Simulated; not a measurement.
# HCl4N, B3LYP: a self-consistent calculation at fixed positions

Program: an electronic-structure code (development build), plane waves with its own PAW datasets. The cell is a known structure type with other elements put in, at an estimated volume, with no exact symmetry. It was generated, and needn't be a real material.

## Input

Lengths are in Å, energies in eV and positions fractional. Keys for the starting density, mixing and convergence are left out.

```yaml
crystal:
  lattice:
    - [8.141082, 0.0, 0.0]
    - [0.017053, 8.144013, 0.0]
    - [-0.011841, -0.006245, 3.989878]
  atoms:
    - { symbol: H, position: [0.0, 0.0, 0.0] }
    - { symbol: Cl, position: [0.075, 0.268, 0.07] }
    - { symbol: Cl, position: [0.741, 0.071, 0.062] }
    - { symbol: Cl, position: [0.266, 0.938, 0.061] }
    - { symbol: "N", position: [0.013, 0.003, 0.611] }
    - { symbol: Cl, position: [0.934, 0.74, 0.06] }
kpoints:
  mp_grid: { grid: [1, 1, 3], shift: [0, 0, 0] }
magnetization:
  spin_polarized: false
scf:
  occupations: { method: fermi_dirac }
hamiltonian:
  pseudopotentials: { kind: paw }
  xc: b3lyp
total_charge: 1
basis:
  ecutwfc: 420
```

## Result

The hybrid ran on the mesh above. Its free energy and density were then corrected to a 3×3×5 mesh, by adding the change that a BLYP run showed between the two meshes.

- Free energy: -4724.5329 eV per cell, -787.4222 eV per atom (its zero depends on the PAW datasets)
- Valence electrons: 33
- k-points at the start of the run: 2
- Spin: not polarised

Electrons near each atom are the smooth valence density's integral over a sphere (radii in Å: H 0.66, Cl 1.28, N 1.02). The spheres may overlap, only waves up to 11 Å⁻¹ are summed, and the values aren't ionic charges.

| Atom | Electrons |
|---|---|
| H 1 | 0.40 |
| Cl 2 | 5.74 |
| Cl 3 | 5.74 |
| Cl 4 | 5.74 |
| N 5 | 3.95 |
| Cl 6 | 5.75 |

Long-wave Fourier components of the smooth valence density, as its integral over the cell times exp(-iG·r), in electrons:

| h k l | d, Å | Re | Im |
|---|---|---|---|
| 0 1 0 | 8.144 | 15.7 | -0.38 |
| 1 0 0 | 8.141 | 15.6 | -0.66 |
| 1 1 0 | 5.764 | 3.16 | -0.30 |
| 1 -1 0 | 5.752 | 3.69 | -0.31 |
| 0 2 0 | 4.072 | 1.55 | -0.07 |
| 2 0 0 | 4.071 | 1.12 | -0.55 |
| 0 0 1 | 3.990 | 14.5 | -4.57 |
| 1 2 0 | 3.645 | 2.97 | -0.30 |
| 2 1 0 | 3.644 | -10.8 | 0.50 |
| 1 -2 0 | 3.639 | -10.6 | -0.56 |
| 2 -1 0 | 3.638 | 2.99 | -0.59 |
| 1 0 -1 | 3.587 | 4.22 | 0.62 |
| 0 1 -1 | 3.585 | 4.57 | 0.37 |
| 0 1 1 | 3.581 | 4.01 | -0.41 |

This state isn't known to be the ground state.
